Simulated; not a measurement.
# Sc2Cl10Pb4, PBE: a self-consistent calculation at fixed positions

Program: an electronic-structure code (development build), plane waves with its own PAW datasets. The cell is a known structure type with other elements put in, then strained and with its atoms displaced. It was generated, and needn't be a real material.

## Input

Lengths are in Å, energies in eV and positions fractional. Keys for the starting density, mixing and convergence are left out.

```yaml
crystal:
  lattice:
    - [0.008907, 7.803274, 0.003309]
    - [7.788655, 0.008907, 0.003011]
    - [3.896186, 3.903238, -6.701849]
  atoms:
    - { symbol: Sc, position: [0.26843, 0.215836, 0.503976] }
    - { symbol: Sc, position: [0.730262, 0.775175, 0.497985] }
    - { symbol: Cl, position: [0.992905, 0.036615, 0.972277] }
    - { symbol: Cl, position: [0.517818, 0.509802, 0.972319] }
    - { symbol: Pb, position: [0.662675, 0.168196, 0.01737] }
    - { symbol: Pb, position: [0.118317, 0.313602, 0.090738] }
    - { symbol: Pb, position: [0.366758, 0.85693, 0.988809] }
    - { symbol: Pb, position: [0.845025, 0.672415, 0.024591] }
    - { symbol: Cl, position: [0.067479, 0.535088, 0.248841] }
    - { symbol: Cl, position: [0.584239, 0.731752, 0.231492] }
    - { symbol: Cl, position: [0.724232, 0.208264, 0.241364] }
    - { symbol: Cl, position: [0.174715, 0.043683, 0.291515] }
    - { symbol: Cl, position: [0.491277, 0.319056, 0.727289] }
    - { symbol: Cl, position: [0.982471, 0.483729, 0.707822] }
    - { symbol: Cl, position: [0.813163, 0.981768, 0.738101] }
    - { symbol: Cl, position: [0.257503, 0.813969, 0.75767] }
kpoints:
  mp_grid: { grid: [3, 3, 3], shift: [0.5, 0.0, 0.0] }
magnetization:
  spin_polarized: false
scf:
  occupations: { method: fermi_dirac }
  lower_state_search: "off"
hamiltonian:
  pseudopotentials: { kind: paw }
  xc: pbe
basis:
  ecutwfc: 420
```

## Result

- Free energy: -62701.0921 eV per cell, -3918.8183 eV per atom (its zero depends on the PAW datasets)
- Energy extrapolated to zero smearing: -62700.7926 eV per cell
- Valence electrons: 148
- k-points at the start of the run: 14
- Spin: not polarised

Electrons near each atom are the smooth valence density's integral over a sphere (radii in Å: Sc 1.40, Cl 1.28, Pb 1.40). The spheres may overlap, only waves up to 11 Å⁻¹ are summed, and the values aren't ionic charges.

| Atom | Electrons |
|---|---|
| Sc 1 | 9.24 |
| Sc 2 | 9.23 |
| Cl 3 | 6.27 |
| Cl 4 | 6.23 |
| Pb 5 | 12.06 |
| Pb 6 | 12.16 |
| Pb 7 | 11.90 |
| Pb 8 | 12.12 |
| Cl 9 | 6.27 |
| Cl 10 | 6.40 |
| Cl 11 | 6.36 |
| Cl 12 | 6.36 |
| Cl 13 | 6.17 |
| Cl 14 | 6.18 |
| Cl 15 | 6.22 |
| Cl 16 | 6.24 |

Long-wave Fourier components of the smooth valence density, as its integral over the cell times exp(-iG·r), in electrons:

| h k l | d, Å | Re | Im |
|---|---|---|---|
| 1 0 0 | 6.747 | 3.28 | 5.09 |
| 1 0 1 | 6.742 | 0.39 | 0.58 |
| 0 1 0 | 6.737 | 6.91 | -2.49 |
| 0 1 1 | 6.733 | -5.60 | 3.65 |
| 0 0 1 | 6.705 | 35.8 | -6.20 |
| 1 1 1 | 5.519 | 5.23 | 7.22 |
| 1 -1 0 | 5.506 | 5.03 | 1.73 |
| 1 1 0 | 4.263 | -15.9 | -4.47 |
| 1 1 2 | 4.259 | -12.3 | 9.81 |
| 1 -1 -1 | 4.255 | -24.9 | 4.17 |
| 1 -1 1 | 4.255 | -10.6 | 1.14 |
| 2 0 1 | 3.902 | -8.25 | 5.86 |
| 0 2 1 | 3.894 | -12.9 | 6.35 |
| 1 0 -1 | 3.880 | -0.41 | 9.38 |

This state isn't known to be the ground state.
